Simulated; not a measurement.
# YRbS2, BLYP: a self-consistent calculation at fixed positions

Program: an electronic-structure code (development build), plane waves with its own PAW datasets. The cell matches entry 2105804 of the Crystallography Open Database, at 0.990 times its volume per atom.

## Input

Lengths are in Å, energies in eV and positions fractional. Keys for the starting density, mixing and convergence are left out.

```yaml
crystal:
  lattice:
    - [4.030211, 0.0, 0.0]
    - [-2.015105, 3.490272, 0.0]
    - [-2.015105, 1.163424, 7.582205]
  atoms:
    - { symbol: "Y", position: [0.5, 0.5, 0.5] }
    - { symbol: Rb, position: [0.0, 0.0, 0.0] }
    - { symbol: S, position: [0.2309, 0.7691, 0.6927] }
    - { symbol: S, position: [0.7691, 0.2309, 0.3073] }
kpoints:
  mp_grid: { grid: [5, 5, 3], shift: [0.0, 0.0, 0.5] }
magnetization:
  spin_polarized: false
scf:
  occupations: { method: fermi_dirac }
  lower_state_search: "off"
hamiltonian:
  pseudopotentials: { kind: paw }
  xc: blyp
basis:
  ecutwfc: 420
```

## Result

- Free energy: -8961.9096 eV per cell, -2240.4774 eV per atom (its zero depends on the PAW datasets)
- Energy extrapolated to zero smearing: -8961.9096 eV per cell
- Valence electrons: 32
- k-points at the start of the run: 24
- Spin: not polarised

Electrons near each atom are the smooth valence density's integral over a sphere (radii in Å: Y 1.40, Rb 1.40, S 1.32). The spheres may overlap, only waves up to 11 Å⁻¹ are summed, and the values aren't ionic charges.

| Atom | Electrons |
|---|---|
| Y 1 | 8.84 |
| Rb 2 | 7.49 |
| S 3 | 5.44 |
| S 4 | 5.44 |

Long-wave Fourier components of the smooth valence density, as its integral over the cell times exp(-iG·r), in electrons:

| h k l | d, Å | Re | Im |
|---|---|---|---|
| 0 0 1 | 7.582 | -5.56 | 0.00 |
| 0 0 2 | 3.791 | 6.20 | 0.00 |
| 1 0 0 | 3.450 | -0.28 | 0.00 |
| 1 -1 -1 | 3.450 | -0.28 | 0.00 |
| 0 1 0 | 3.450 | -0.28 | 0.00 |
| 1 0 -1 | 3.337 | 4.32 | 0.00 |
| 1 -1 0 | 3.337 | 4.32 | 0.00 |
| 0 1 1 | 3.337 | 4.32 | 0.00 |
| 1 0 1 | 2.975 | 14.1 | 0.00 |
| 1 -1 -2 | 2.975 | 14.1 | 0.00 |
| 0 1 -1 | 2.975 | 14.1 | 0.00 |
| 1 0 -2 | 2.769 | 1.61 | 0.00 |
| 1 -1 1 | 2.769 | 1.61 | 0.00 |
| 0 1 2 | 2.769 | 1.61 | 0.00 |

This state isn't known to be the ground state.
